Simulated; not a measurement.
# Si2GaOIn, r2SCAN: a self-consistent calculation at fixed positions

Program: an electronic-structure code (development build), plane waves with its own PAW datasets. The cell is a crystal's, with a point defect. It was generated, and needn't be a real material.

## Input

Lengths are in Å, energies in eV and positions fractional. Keys for the starting density, mixing and convergence are left out.

```yaml
crystal:
  lattice:
    - [4.345469, 0.025532, -0.063794]
    - [0.025532, 4.420178, 0.049758]
    - [-0.063794, 0.049758, 4.345803]
  atoms:
    - { symbol: Si, position: [0.557083, 0.487626, 0.010076] }
    - { symbol: Si, position: [0.966375, 0.520948, 0.490163] }
    - { symbol: Ga, position: [0.512034, 0.00813, 0.509888] }
    - { symbol: O, position: [0.49124, 0.516485, 0.493721] }
    - { symbol: In, position: [0.020153, 0.028332, 0.006338] }
kpoints:
  mp_grid: { grid: [4, 4, 4], shift: [0.0, 0.0, 0.0] }
magnetization:
  spin_polarized: false
scf:
  occupations: { method: fermi_dirac }
  lower_state_search: "off"
hamiltonian:
  pseudopotentials: { kind: paw }
  xc: r2scan
basis:
  ecutwfc: 500
```

## Result

- Free energy: -11245.1212 eV per cell, -2249.0242 eV per atom (its zero depends on the PAW datasets)
- Energy extrapolated to zero smearing: -11245.0891 eV per cell
- Valence electrons: 40
- k-points at the start of the run: 36
- Spin: not polarised

Electrons near each atom are the smooth valence density's integral over a sphere (radii in Å: Si 1.40, Ga 1.40, O 0.95, In 1.40). The spheres may overlap, only waves up to 11 Å⁻¹ are summed, and the values aren't ionic charges.

| Atom | Electrons |
|---|---|
| Si 1 | 3.07 |
| Si 2 | 3.11 |
| Ga 3 | 11.90 |
| O 4 | 5.70 |
| In 5 | 11.44 |

Long-wave Fourier components of the smooth valence density, as its integral over the cell times exp(-iG·r), in electrons:

| h k l | d, Å | Re | Im |
|---|---|---|---|
| 0 1 0 | 4.419 | 10.9 | -1.64 |
| 1 0 0 | 4.344 | -5.99 | 0.47 |
| 0 0 1 | 4.343 | -6.01 | -0.19 |
| 0 1 1 | 3.134 | 2.90 | -1.03 |
| 1 0 -1 | 3.118 | 19.3 | -0.56 |
| 1 1 0 | 3.117 | 2.68 | -1.79 |
| 1 -1 0 | 3.079 | 2.85 | 0.50 |
| 0 1 -1 | 3.063 | 2.81 | -2.15 |
| 1 0 1 | 3.027 | 19.0 | -1.95 |
| 1 -1 -1 | 2.557 | 11.7 | 0.36 |
| 1 1 -1 | 2.538 | 11.4 | -1.97 |
| 1 1 1 | 2.526 | 11.0 | -3.76 |
| 1 -1 1 | 2.469 | 11.2 | -1.44 |
| 0 2 0 | 2.209 | 16.2 | -3.39 |

This state isn't known to be the ground state.
